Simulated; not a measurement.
# Sn2Er2Pt4, PBE: a self-consistent calculation at fixed positions

Program: an electronic-structure code (development build), plane waves with its own PAW datasets. The cell is disordered. It was generated, and needn't be a real material.

## Input

Lengths are in Å, energies in eV and positions fractional. Keys for the starting density, mixing and convergence are left out.

```yaml
crystal:
  lattice:
    - [6.184165, -0.368341, 0.393928]
    - [0.307468, 5.355288, -0.153007]
    - [-0.20315, -0.836778, 5.394546]
  atoms:
    - { symbol: Sn, position: [0.225309, 0.431197, 0.763496] }
    - { symbol: Sn, position: [0.649772, 0.457899, 0.640055] }
    - { symbol: Er, position: [0.365598, 0.891039, 0.556113] }
    - { symbol: Er, position: [0.750634, 0.995505, 0.965212] }
    - { symbol: Pt, position: [0.928081, 0.079435, 0.472872] }
    - { symbol: Pt, position: [0.011229, 0.53618, 0.368445] }
    - { symbol: Pt, position: [0.506133, 0.477615, 0.138397] }
    - { symbol: Pt, position: [0.208576, 0.114704, 0.092604] }
kpoints:
  mp_grid: { grid: [3, 4, 4], shift: [0.0, 0.5, 0.0] }
magnetization:
  spin_polarized: false
scf:
  occupations: { method: fermi_dirac }
  lower_state_search: "off"
hamiltonian:
  pseudopotentials: { kind: paw }
  xc: pbe
basis:
  ecutwfc: 420
```

## Result

- Free energy: -86315.7015 eV per cell, -10789.4627 eV per atom (its zero depends on the PAW datasets)
- Energy extrapolated to zero smearing: -86315.1009 eV per cell
- Valence electrons: 144
- k-points at the start of the run: 24
- Spin: not polarised

Electrons near each atom are the smooth valence density's integral over a sphere (radii in Å: Sn 1.40, Er 1.40, Pt 1.40). The spheres may overlap, only waves up to 11 Å⁻¹ are summed, and the values aren't ionic charges.

| Atom | Electrons |
|---|---|
| Sn 1 | 12.39 |
| Sn 2 | 12.44 |
| Er 3 | 20.08 |
| Er 4 | 19.97 |
| Pt 5 | 17.03 |
| Pt 6 | 16.90 |
| Pt 7 | 16.95 |
| Pt 8 | 16.98 |

Long-wave Fourier components of the smooth valence density, as its integral over the cell times exp(-iG·r), in electrons:

| h k l | d, Å | Re | Im |
|---|---|---|---|
| 1 0 0 | 6.204 | 0.25 | -6.17 |
| 0 0 1 | 5.367 | -8.44 | -2.99 |
| 0 1 0 | 5.276 | 6.78 | -11.3 |
| 0 1 -1 | 4.163 | 9.66 | -16.9 |
| 1 0 1 | 4.130 | -14.7 | -3.81 |
| 1 1 0 | 4.024 | 9.30 | -5.34 |
| 1 -1 0 | 4.014 | 9.11 | 13.4 |
| 1 0 -1 | 3.991 | -10.2 | 17.2 |
| 1 -1 1 | 3.497 | 21.0 | 0.86 |
| 0 1 1 | 3.459 | 3.59 | -7.89 |
| 1 1 -1 | 3.418 | -1.86 | 23.7 |
| 2 0 0 | 3.102 | -7.74 | 5.12 |
| 1 1 1 | 3.052 | -8.16 | 23.0 |
| 1 -1 -1 | 2.991 | 36.5 | 14.6 |

This state isn't known to be the ground state.
